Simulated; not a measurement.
# LuNi2O4, a composed functional: a self-consistent calculation at fixed positions

Program: an electronic-structure code (development build), plane waves with its own PAW datasets. The cell is a known structure type with other elements put in, then strained and with its atoms displaced. It was generated, and needn't be a real material.

## Input

Lengths are in Å, energies in eV and positions fractional. Keys for the starting density, mixing and convergence are left out.

```yaml
crystal:
  lattice:
    - [3.4048, -0.066883, -0.028971]
    - [-1.760323, 2.918541, 0.029298]
    - [-0.03234, -1.881505, 8.047181]
  atoms:
    - { symbol: Lu, position: [0.044094, 0.048408, 0.992286] }
    - { symbol: Ni, position: [0.253349, 0.418149, 0.631095] }
    - { symbol: Ni, position: [0.757742, 0.577469, 0.369058] }
    - { symbol: O, position: [0.106619, 0.237292, 0.381896] }
    - { symbol: O, position: [0.886694, 0.689928, 0.597252] }
    - { symbol: O, position: [0.369619, 0.605486, 0.905469] }
    - { symbol: O, position: [0.670542, 0.394529, 0.125614] }
kpoints:
  mp_grid: { grid: [6, 6, 3], shift: [0.5, 0.0, 0.5] }
magnetization:
  spin_polarized: false
scf:
  occupations: { method: fermi_dirac }
  lower_state_search: "off"
hamiltonian:
  pseudopotentials: { kind: paw }
  xc: { exchange: rpw86, correlation: pbe }
basis:
  ecutwfc: 420
```

## Result

- Free energy: -28829.6475 eV per cell, -4118.5211 eV per atom (its zero depends on the PAW datasets)
- Energy extrapolated to zero smearing: -28829.5826 eV per cell
- Valence electrons: 85
- k-points at the start of the run: 54
- Spin: not polarised

Electrons near each atom are the smooth valence density's integral over a sphere (radii in Å: Lu 1.40, Ni 1.38, O 0.95). The spheres may overlap, only waves up to 11 Å⁻¹ are summed, and the values aren't ionic charges.

| Atom | Electrons |
|---|---|
| Lu 1 | 23.74 |
| Ni 2 | 17.89 |
| Ni 3 | 18.36 |
| O 4 | 5.65 |
| O 5 | 5.69 |
| O 6 | 5.88 |
| O 7 | 5.77 |

Long-wave Fourier components of the smooth valence density, as its integral over the cell times exp(-iG·r), in electrons:

| h k l | d, Å | Re | Im |
|---|---|---|---|
| 0 0 1 | 8.056 | 0.01 | -0.34 |
| 0 0 2 | 4.028 | 21.5 | 1.76 |
| 1 -1 0 | 2.967 | 33.8 | -0.98 |
| 1 -1 1 | 2.882 | -13.3 | 3.69 |
| 0 1 -1 | 2.860 | 26.5 | -4.80 |
| 1 0 0 | 2.857 | 17.9 | -3.84 |
| 0 1 0 | 2.811 | -15.2 | -5.52 |
| 1 0 -1 | 2.808 | -13.8 | -4.31 |
| 1 -1 -1 | 2.696 | 22.3 | 1.14 |
| 0 0 3 | 2.685 | 35.7 | 4.24 |
| 0 1 -2 | 2.592 | 23.8 | -5.95 |
| 1 0 1 | 2.591 | 26.0 | -4.99 |
| 1 -1 2 | 2.516 | 23.0 | 3.77 |
| 0 1 1 | 2.487 | 26.4 | -3.92 |

This state isn't known to be the ground state.
